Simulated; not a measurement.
# Lu2B2Al, r2SCAN: a self-consistent calculation at fixed positions

Program: an electronic-structure code (development build), plane waves with its own PAW datasets. The cell is a known structure type with other elements put in, then strained and with its atoms displaced. It was generated, and needn't be a real material.

## Input

Lengths are in Å, energies in eV and positions fractional. Keys for the starting density, mixing and convergence are left out.

```yaml
crystal:
  lattice:
    - [0.009318, 0.015801, 3.791526]
    - [3.91042, -2.631834, 1.894383]
    - [3.901796, 2.632867, -1.874782]
  atoms:
    - { symbol: Lu, position: [0.542534, 0.693849, 0.736436] }
    - { symbol: Lu, position: [0.438599, 0.313238, 0.248461] }
    - { symbol: B, position: [0.758018, 0.70762, 0.351799] }
    - { symbol: B, position: [0.205139, 0.323258, 0.678197] }
    - { symbol: Al, position: [0.025875, 0.024631, 0.016343] }
kpoints:
  mp_grid: { grid: [6, 4, 4], shift: [0.0, 0.5, 0.5] }
magnetization:
  spin_polarized: false
scf:
  occupations: { method: fermi_dirac }
  lower_state_search: "off"
hamiltonian:
  pseudopotentials: { kind: paw }
  xc: r2scan
basis:
  ecutwfc: 500
```

## Result

- Free energy: -30341.6587 eV per cell, -6068.3317 eV per atom (its zero depends on the PAW datasets)
- Energy extrapolated to zero smearing: -30341.6160 eV per cell
- Valence electrons: 59
- k-points at the start of the run: 48
- Spin: not polarised

Electrons near each atom are the smooth valence density's integral over a sphere (radii in Å: Lu 1.40, B 1.15, Al 1.40). The spheres may overlap, only waves up to 11 Å⁻¹ are summed, and the values aren't ionic charges.

| Atom | Electrons |
|---|---|
| Lu 1 | 23.07 |
| Lu 2 | 23.05 |
| B 3 | 2.72 |
| B 4 | 2.67 |
| Al 5 | 2.27 |

Long-wave Fourier components of the smooth valence density, as its integral over the cell times exp(-iG·r), in electrons:

| h k l | d, Å | Re | Im |
|---|---|---|---|
| 0 0 1 | 4.375 | -2.33 | -0.02 |
| 0 1 0 | 4.374 | -15.1 | 0.23 |
| 0 1 1 | 3.906 | -31.1 | -2.00 |
| 1 1 0 | 3.418 | -0.79 | -0.32 |
| 1 0 -1 | 3.404 | 10.9 | -0.57 |
| 1 0 0 | 3.092 | -32.0 | -2.00 |
| 1 1 -1 | 3.068 | -32.2 | 0.46 |
| 0 1 -1 | 2.640 | 28.7 | -2.12 |
| 1 1 1 | 2.429 | 30.3 | 2.39 |
| 1 -1 -1 | 2.420 | 21.9 | 0.76 |
| 1 2 0 | 2.417 | 28.0 | 0.28 |
| 1 0 -2 | 2.408 | 28.6 | -0.49 |
| 0 1 2 | 2.336 | 11.6 | 1.17 |
| 0 2 1 | 2.335 | 20.2 | 0.16 |

This state isn't known to be the ground state.
